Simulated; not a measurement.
# NaBeH3, PBE: a self-consistent calculation at fixed positions

Program: an electronic-structure code (development build), plane waves with its own PAW datasets. The cell is strained, with displaced atoms. It was generated, and needn't be a real material.

## Input

Lengths are in Å, energies in eV and positions fractional. Keys for the starting density, mixing and convergence are left out.

```yaml
crystal:
  lattice:
    - [3.385679, -0.033541, 0.024181]
    - [-0.033541, 3.378877, 0.015314]
    - [0.024181, 0.015314, 3.398652]
  atoms:
    - { symbol: Na, position: [0.515042, 0.495085, 0.51139] }
    - { symbol: Be, position: [0.980945, 0.997814, 0.024365] }
    - { symbol: H, position: [0.992041, 0.007259, 0.536928] }
    - { symbol: H, position: [0.51197, 0.032473, 0.0296] }
    - { symbol: H, position: [0.038493, 0.494109, 0.985467] }
kpoints:
  mp_grid: { grid: [5, 5, 5], shift: [0.0, 0.0, 0.5] }
magnetization:
  spin_polarized: false
scf:
  occupations: { method: fermi_dirac }
  lower_state_search: "off"
hamiltonian:
  pseudopotentials: { kind: paw }
  xc: pbe
basis:
  ecutwfc: 420
```

## Result

- Free energy: -1626.9527 eV per cell, -325.3905 eV per atom (its zero depends on the PAW datasets)
- Energy extrapolated to zero smearing: -1626.9527 eV per cell
- Valence electrons: 14
- k-points at the start of the run: 63
- Spin: not polarised

Electrons near each atom are the smooth valence density's integral over a sphere (radii in Å: Na 1.40, Be 1.31, H 0.66). The spheres may overlap, only waves up to 11 Å⁻¹ are summed, and the values aren't ionic charges.

| Atom | Electrons |
|---|---|
| Na 1 | 8.39 |
| Be 2 | 1.99 |
| H 3 | 0.69 |
| H 4 | 0.69 |
| H 5 | 0.69 |

Long-wave Fourier components of the smooth valence density, as its integral over the cell times exp(-iG·r), in electrons:

| h k l | d, Å | Re | Im |
|---|---|---|---|
| 0 0 1 | 3.398 | -5.46 | 0.50 |
| 1 0 0 | 3.385 | -5.47 | 0.69 |
| 0 1 0 | 3.378 | -5.48 | -0.44 |
| 1 0 1 | 2.416 | 5.53 | -0.78 |
| 1 -1 0 | 2.415 | 5.55 | -0.54 |
| 0 1 1 | 2.407 | 5.55 | -0.41 |
| 0 1 -1 | 2.385 | 5.52 | 0.54 |
| 1 0 -1 | 2.381 | 5.52 | -0.49 |
| 1 1 0 | 2.368 | 5.53 | -0.03 |
| 1 -1 1 | 1.972 | -6.55 | 1.26 |
| 1 -1 -1 | 1.965 | -6.58 | 0.18 |
| 1 1 1 | 1.958 | -6.51 | 1.10 |
| 1 1 -1 | 1.928 | -6.51 | 0.03 |
| 0 0 2 | 1.699 | 5.55 | -0.88 |

This state isn't known to be the ground state.
